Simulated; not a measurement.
# BaTiO3, CAM-B3LYP: a self-consistent calculation at fixed positions

Program: an electronic-structure code (development build), plane waves with its own PAW datasets. The cell is strained, with displaced atoms. It was generated, and needn't be a real material.

## Input

Lengths are in Å, energies in eV and positions fractional. Keys for the starting density, mixing and convergence are left out.

```yaml
crystal:
  lattice:
    - [4.079017, -0.023957, 0.009936]
    - [-0.013638, 4.063245, 0.017057]
    - [0.020194, 0.02723, 4.018558]
  atoms:
    - { symbol: Ba, position: [0.010357, 0.024878, 0.00764] }
    - { symbol: Ti, position: [0.488249, 0.454874, 0.486274], spin: 1.0 }
    - { symbol: O, position: [0.510727, 0.479123, 0.990001] }
    - { symbol: O, position: [0.030923, 0.513857, 0.529806] }
    - { symbol: O, position: [0.528984, 0.01006, 0.553165] }
kpoints:
  mp_grid: { grid: [3, 3, 3], shift: [0, 0, 0] }
magnetization:
  spin_polarized: true
scf:
  occupations: { method: fermi_dirac }
hamiltonian:
  pseudopotentials: { kind: paw }
  xc: cam_b3lyp
basis:
  ecutwfc: 420
```

## Result

The hybrid ran on the mesh above. Its free energy and density were then corrected to a 5×5×5 mesh, by adding the change that a BLYP run showed between the two meshes.

- Free energy: -10194.7709 eV per cell, -2038.9542 eV per atom (its zero depends on the PAW datasets)
- Valence electrons: 40
- k-points at the start of the run: 14
- Spin: collinear, with every site's spin moment under 0.01 μB

Electrons near each atom are the smooth valence density's integral over a sphere (radii in Å: Ba 1.40, Ti 1.40, O 0.95). The spheres may overlap, only waves up to 11 Å⁻¹ are summed, and the values aren't ionic charges.

| Atom | Electrons |
|---|---|
| Ba 1 | 7.41 |
| Ti 2 | 11.66 |
| O 3 | 5.75 |
| O 4 | 5.74 |
| O 5 | 5.76 |

Long-wave Fourier components of the smooth valence density, as its integral over the cell times exp(-iG·r), in electrons:

| h k l | d, Å | Re | Im |
|---|---|---|---|
| 1 0 0 | 4.079 | -8.50 | -0.72 |
| 0 1 0 | 4.063 | -8.19 | -3.83 |
| 0 0 1 | 4.018 | -8.08 | 2.04 |
| 1 -1 0 | 2.892 | 5.40 | -1.02 |
| 1 0 1 | 2.873 | 5.17 | 0.25 |
| 0 1 1 | 2.873 | 5.28 | 1.53 |
| 1 1 0 | 2.865 | 5.34 | 4.37 |
| 1 0 -1 | 2.852 | 5.45 | 1.17 |
| 0 1 -1 | 2.841 | 5.44 | -0.01 |
| 1 -1 -1 | 2.350 | 7.42 | 2.07 |
| 1 1 1 | 2.347 | 6.83 | -6.27 |
| 1 -1 1 | 2.345 | 6.87 | -2.44 |
| 1 1 -1 | 2.319 | 7.37 | -1.88 |
| 2 0 0 | 2.039 | 14.8 | -2.19 |

This state isn't known to be the ground state. A hybrid can settle in a wrong state on a partly filled d or f shell, so these values are doubtful.
